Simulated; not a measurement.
# Bi2Gd4, r2SCAN +U: a self-consistent calculation at fixed positions

Program: an electronic-structure code (development build), plane waves with its own PAW datasets. The cell is a known structure type with other elements put in, at an estimated volume. It was generated, and needn't be a real material.

## Input

Lengths are in Å, energies in eV and positions fractional. Keys for the starting density, mixing and convergence are left out.

```yaml
crystal:
  lattice:
    - [2.706682, 4.688109, 0.0]
    - [-2.706682, 4.688109, 0.0]
    - [0.0, 0.0, 6.752918]
  atoms:
    - { symbol: Bi, position: [0.3333, 0.3334, 0.25] }
    - { symbol: Bi, position: [0.6666, 0.6667, 0.75] }
    - { symbol: Gd, position: [0.3333, 0.3334, 0.75] }
    - { symbol: Gd, position: [0.6666, 0.6667, 0.25] }
    - { symbol: Gd, position: [0.0, 0.0, 0.0] }
    - { symbol: Gd, position: [0.0, 0.0, 0.5] }
kpoints:
  mp_grid: { grid: [4, 4, 3], shift: [0.0, 0.0, 0.0] }
magnetization:
  spin_polarized: false
scf:
  occupations: { method: fermi_dirac, width: 0.1172 }
hamiltonian:
  pseudopotentials: { kind: paw }
  xc: r2scan
  hubbard:
    projectors: all-electron-ortho-atomic
    sites: [{ species: Gd, l: f, u_eff: 3.8 }]
basis:
  ecutwfc: 500
```

## Result

- Free energy: -62177.9154 eV per cell, -10362.9859 eV per atom (its zero depends on the PAW datasets)
- Energy extrapolated to zero smearing: -62177.8075 eV per cell
- Valence electrons: 102
- k-points at the start of the run: 26 (the crystal's symmetry wasn't imposed)
- Spin: not polarised

Electrons near each atom are the smooth valence density's integral over a sphere (radii in Å: Bi 1.40, Gd 1.40). The spheres may overlap, only waves up to 11 Å⁻¹ are summed, and the values aren't ionic charges.

| Atom | Electrons |
|---|---|
| Bi 1 | 13.09 |
| Bi 2 | 13.09 |
| Gd 3 | 16.03 |
| Gd 4 | 16.03 |
| Gd 5 | 16.00 |
| Gd 6 | 16.00 |

Eigenvalues of the Hubbard occupation matrices (for one spin):

- Gd 3 4f: 0.00 0.00 0.00 0.97 0.98 0.98 0.98
- Gd 4 4f: 0.00 0.00 0.00 0.97 0.98 0.98 0.98
- Gd 5 4f: 0.00 0.00 0.00 0.98 0.98 0.98 0.98
- Gd 6 4f: 0.00 0.00 0.00 0.98 0.98 0.98 0.98

Long-wave Fourier components of the smooth valence density, as its integral over the cell times exp(-iG·r), in electrons:

| h k l | d, Å | Re | Im |
|---|---|---|---|
| 0 1 0 | 4.688 | 2.67 | 0.01 |
| 1 0 0 | 4.688 | 2.67 | -0.01 |
| 1 1 0 | 4.688 | 2.68 | 0.00 |
| 0 1 1 | 3.851 | 4.59 | 0.00 |
| 0 1 -1 | 3.851 | -4.59 | 0.00 |
| 1 0 1 | 3.851 | 4.59 | 0.00 |
| 1 0 -1 | 3.851 | -4.59 | 0.00 |
| 1 1 1 | 3.851 | -4.59 | 0.00 |
| 1 1 -1 | 3.851 | 4.59 | 0.00 |
| 0 0 2 | 3.377 | -18.1 | 0.00 |
| 0 1 2 | 2.740 | 36.5 | -0.01 |
| 0 1 -2 | 2.740 | 36.5 | -0.01 |
| 1 0 2 | 2.740 | 36.5 | 0.01 |
| 1 0 -2 | 2.740 | 36.5 | 0.01 |

This state isn't known to be the ground state.
